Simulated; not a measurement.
# HgCl6, CAM-B3LYP: a self-consistent calculation at fixed positions

Program: an electronic-structure code (development build), plane waves with its own PAW datasets. The system is an isolated atom, molecule or cluster in a periodic box.

## Input

Lengths are in Å, energies in eV and positions fractional. Keys for the starting density, mixing and convergence are left out.

```yaml
crystal:
  lattice:
    - [12.924937, 0.0, 0.0]
    - [0.0, 12.922428, 0.0]
    - [0.0, 0.0, 12.95125]
  atoms:
    - { symbol: Hg, position: [0.500135136, 0.500406279, 0.500459788] }
    - { symbol: Cl, position: [0.50695855, 0.501125383, 0.315033723] }
    - { symbol: Cl, position: [0.315675079, 0.516789424, 0.491237867] }
    - { symbol: Cl, position: [0.48870844, 0.503294751, 0.684966277] }
    - { symbol: Cl, position: [0.684324921, 0.481998004, 0.509821793] }
    - { symbol: Cl, position: [0.520219397, 0.684263629, 0.499974069] }
    - { symbol: Cl, position: [0.480509623, 0.315736371, 0.500547112] }
kpoints:
  mp_grid: { grid: [1, 1, 1], shift: [0, 0, 0] }
magnetization:
  spin_polarized: false
scf:
  occupations: { method: fermi_dirac }
hamiltonian:
  pseudopotentials: { kind: paw }
  xc: cam_b3lyp
basis:
  ecutwfc: 420
```

## Result

- Free energy: -20352.2595 eV per cell, -2907.4656 eV per atom (its zero depends on the PAW datasets)
- Valence electrons: 62
- k-points at the start of the run: 1
- Spin: not polarised

Electrons near each atom are the smooth valence density's integral over a sphere (radii in Å: Hg 1.40, Cl 1.28). The spheres may overlap, only waves up to 11 Å⁻¹ are summed, and the values aren't ionic charges.

| Atom | Electrons |
|---|---|
| Hg 1 | 18.73 |
| Cl 2 | 6.05 |
| Cl 3 | 6.05 |
| Cl 4 | 6.05 |
| Cl 5 | 6.06 |
| Cl 6 | 6.06 |
| Cl 7 | 6.05 |

Long-wave Fourier components of the smooth valence density, as its integral over the cell times exp(-iG·r), in electrons:

| h k l | d, Å | Re | Im |
|---|---|---|---|
| 0 0 1 | 12.951 | -51.6 | 0.12 |
| 1 0 0 | 12.925 | -51.5 | -0.13 |
| 0 1 0 | 12.922 | -51.5 | 0.18 |
| 1 0 1 | 9.149 | 41.9 | -0.05 |
| 1 0 -1 | 9.149 | 41.9 | 0.11 |
| 0 1 1 | 9.148 | 41.9 | -0.17 |
| 0 1 -1 | 9.148 | 41.9 | 0.03 |
| 1 1 0 | 9.138 | 41.8 | -0.05 |
| 1 -1 0 | 9.138 | 42.1 | 0.35 |
| 1 1 1 | 7.467 | -32.9 | 0.12 |
| 1 1 -1 | 7.467 | -32.9 | -0.04 |
| 1 -1 1 | 7.467 | -33.2 | -0.09 |
| 1 -1 -1 | 7.467 | -33.2 | -0.19 |
| 0 0 2 | 6.476 | 33.1 | -0.22 |

This state isn't known to be the ground state.
